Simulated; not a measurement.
# Se2Cu3ClO6, PBE +U: a self-consistent calculation at fixed positions

Program: an electronic-structure code (development build), plane waves with its own PAW datasets. The cell is a crystal's, with a point defect. It was generated, and needn't be a real material.

## Input

Lengths are in Å, energies in eV and positions fractional. Keys for the starting density, mixing and convergence are left out.

```yaml
crystal:
  lattice:
    - [4.364864, 3.171453, -0.026566]
    - [4.282565, -3.053185, -0.057569]
    - [2.605671, -0.000756, -7.128811]
  atoms:
    - { symbol: Se, position: [0.852479, 0.853841, 0.724253] }
    - { symbol: Se, position: [0.158493, 0.158577, 0.250371] }
    - { symbol: Cu, position: [0.008009, 0.002311, 0.0016] }
    - { symbol: Cu, position: [0.441816, 0.439613, 0.805127] }
    - { symbol: Cu, position: [0.566534, 0.545995, 0.190795] }
    - { symbol: Cl, position: [0.702356, 0.692942, 0.375468] }
    - { symbol: O, position: [0.718198, 0.098135, 0.842999] }
    - { symbol: O, position: [0.886267, 0.281766, 0.149889] }
    - { symbol: O, position: [0.265372, 0.881859, 0.154394] }
    - { symbol: O, position: [0.098274, 0.75842, 0.84504] }
    - { symbol: O, position: [0.351098, 0.370047, 0.139527] }
    - { symbol: O, position: [0.620978, 0.647064, 0.87342] }
kpoints:
  mp_grid: { grid: [4, 4, 3], shift: [0.0, 0.0, 0.5] }
magnetization:
  spin_polarized: true
scf:
  occupations: { method: fermi_dirac }
hamiltonian:
  pseudopotentials: { kind: paw }
  xc: pbe
  hubbard:
    projectors: all-electron-ortho-atomic
    sites: [{ species: Cu, l: d, u_eff: 4.55 }]
total_charge: -1
basis:
  ecutwfc: 420
```

## Result

- Free energy: -35279.5483 eV per cell, -2939.9624 eV per atom (its zero depends on the PAW datasets)
- Energy extrapolated to zero smearing: -35279.5203 eV per cell
- Valence electrons: 133
- k-points at the start of the run: 26
- Spin: collinear
- Total spin moment of the cell: about -1.0 μB

Electrons near each atom are the smooth valence density's integral over a sphere (radii in Å: Se 1.40, Cu 1.40, Cl 1.28, O 0.95). The spheres may overlap, only waves up to 11 Å⁻¹ are summed, and the values aren't ionic charges. The spin moments are the program's own, from other spheres that don't overlap.

| Atom | Electrons | Spin moment, μB |
|---|---|---|
| Se 1 | 16.77 | 0.00 |
| Se 2 | 17.16 | 0.00 |
| Cu 3 | 19.25 | -0.22 |
| Cu 4 | 18.79 | -0.01 |
| Cu 5 | 19.35 | -0.37 |
| Cl 6 | 6.30 | -0.05 |
| O 7 | 5.87 | -0.02 |
| O 8 | 5.86 | -0.09 |
| O 9 | 5.85 | -0.08 |
| O 10 | 5.83 | -0.01 |
| O 11 | 5.86 | -0.02 |
| O 12 | 5.67 | -0.02 |

Long-wave Fourier components of the smooth valence density, as its integral over the cell times exp(-iG·r), in electrons:

| h k l | d, Å | Re | Im |
|---|---|---|---|
| 0 0 1 | 7.103 | 44.5 | -4.72 |
| 1 0 0 | 5.003 | -1.07 | 4.48 |
| 0 1 0 | 4.865 | -1.07 | 3.89 |
| 1 0 1 | 4.565 | -10.1 | -5.07 |
| 0 1 1 | 4.502 | -11.2 | -0.94 |
| 1 1 1 | 4.211 | -19.2 | 2.99 |
| 1 1 0 | 4.045 | 37.5 | -2.88 |
| 1 0 -1 | 3.738 | 18.3 | -5.35 |
| 0 1 -1 | 3.656 | 19.9 | -8.00 |
| 0 0 2 | 3.551 | -38.5 | -0.08 |
| 1 1 2 | 3.309 | -10.6 | -6.23 |
| 1 0 2 | 3.233 | 19.0 | -3.74 |
| 0 1 2 | 3.227 | 17.6 | 0.83 |
| 1 -1 0 | 3.111 | 66.0 | -2.50 |

This state isn't known to be the ground state.
